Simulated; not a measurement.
# Cu2F4, r2SCAN +U: a self-consistent calculation at fixed positions

Program: an electronic-structure code (development build), plane waves with its own PAW datasets. The cell matches entry 1533167 of the Crystallography Open Database, at 0.972 times its volume per atom.

## Input

Lengths are in Å, energies in eV and positions fractional. Keys for the starting density, mixing and convergence are left out.

```yaml
crystal:
  lattice:
    - [3.27794563, 0.0, 0.0]
    - [0.0, 4.52612075, 0.0]
    - [-2.74444982, 0.0, 4.54773597]
  atoms:
    - { symbol: Cu, position: [0.0, 0.0, 0.0], spin: 1.0 }
    - { symbol: Cu, position: [0.0, 0.5, 0.5], spin: -1.0 }
    - { symbol: F, position: [0.2558, 0.2968, 0.2951] }
    - { symbol: F, position: [0.7442, 0.7968, 0.2049] }
    - { symbol: F, position: [0.7442, 0.7032, 0.7049] }
    - { symbol: F, position: [0.2558, 0.2032, 0.7951] }
kpoints:
  mp_grid: { grid: [6, 4, 4], shift: [0.0, 0.0, 0.0] }
magnetization:
  spin_polarized: true
scf:
  occupations: { method: fermi_dirac, width: 0.0487 }
hamiltonian:
  pseudopotentials: { kind: paw }
  xc: r2scan
  hubbard:
    projectors: all-electron-ortho-atomic
    sites: [{ species: Cu, l: d, u: 7.25, j: 0.75 }]
basis:
  ecutwfc: 500
```

## Result

- Free energy: -16499.4197 eV per cell, -2749.9033 eV per atom (its zero depends on the PAW datasets)
- Energy extrapolated to zero smearing: -16499.4197 eV per cell
- Valence electrons: 66
- k-points at the start of the run: 52
- Spin: collinear
- Total spin moment of the cell: about 0.0 μB

Electrons near each atom are the smooth valence density's integral over a sphere (radii in Å: Cu 1.40, F 0.96). The spheres may overlap, only waves up to 11 Å⁻¹ are summed, and the values aren't ionic charges. The spin moments are the program's own, from other spheres that don't overlap.

| Atom | Electrons | Spin moment, μB |
|---|---|---|
| Cu 1 | 18.86 | 0.84 |
| Cu 2 | 18.86 | -0.84 |
| F 3 | 6.78 | 0.00 |
| F 4 | 6.78 | 0.00 |
| F 5 | 6.78 | 0.00 |
| F 6 | 6.78 | 0.00 |

Long-wave Fourier components of the smooth valence density, as its integral over the cell times exp(-iG·r), in electrons:

| h k l | d, Å | Re | Im |
|---|---|---|---|
| 0 1 1 | 3.208 | 31.2 | 0.00 |
| 0 1 -1 | 3.208 | 31.2 | 0.00 |
| 1 0 0 | 2.807 | 27.0 | 0.00 |
| 1 1 -1 | 2.643 | 21.3 | 0.00 |
| 1 -1 -1 | 2.643 | 21.3 | 0.00 |
| 1 0 -2 | 2.512 | 16.4 | 0.00 |
| 1 1 0 | 2.385 | -18.0 | 0.00 |
| 1 -1 0 | 2.385 | 18.0 | 0.00 |
| 0 0 2 | 2.274 | 9.61 | 0.00 |
| 0 2 0 | 2.263 | 9.81 | 0.00 |
| 1 1 -2 | 2.197 | 14.6 | 0.00 |
| 1 -1 -2 | 2.197 | -14.6 | 0.00 |
| 0 1 2 | 2.032 | 8.47 | 0.00 |
| 0 1 -2 | 2.032 | -8.47 | 0.00 |

This state isn't known to be the ground state.
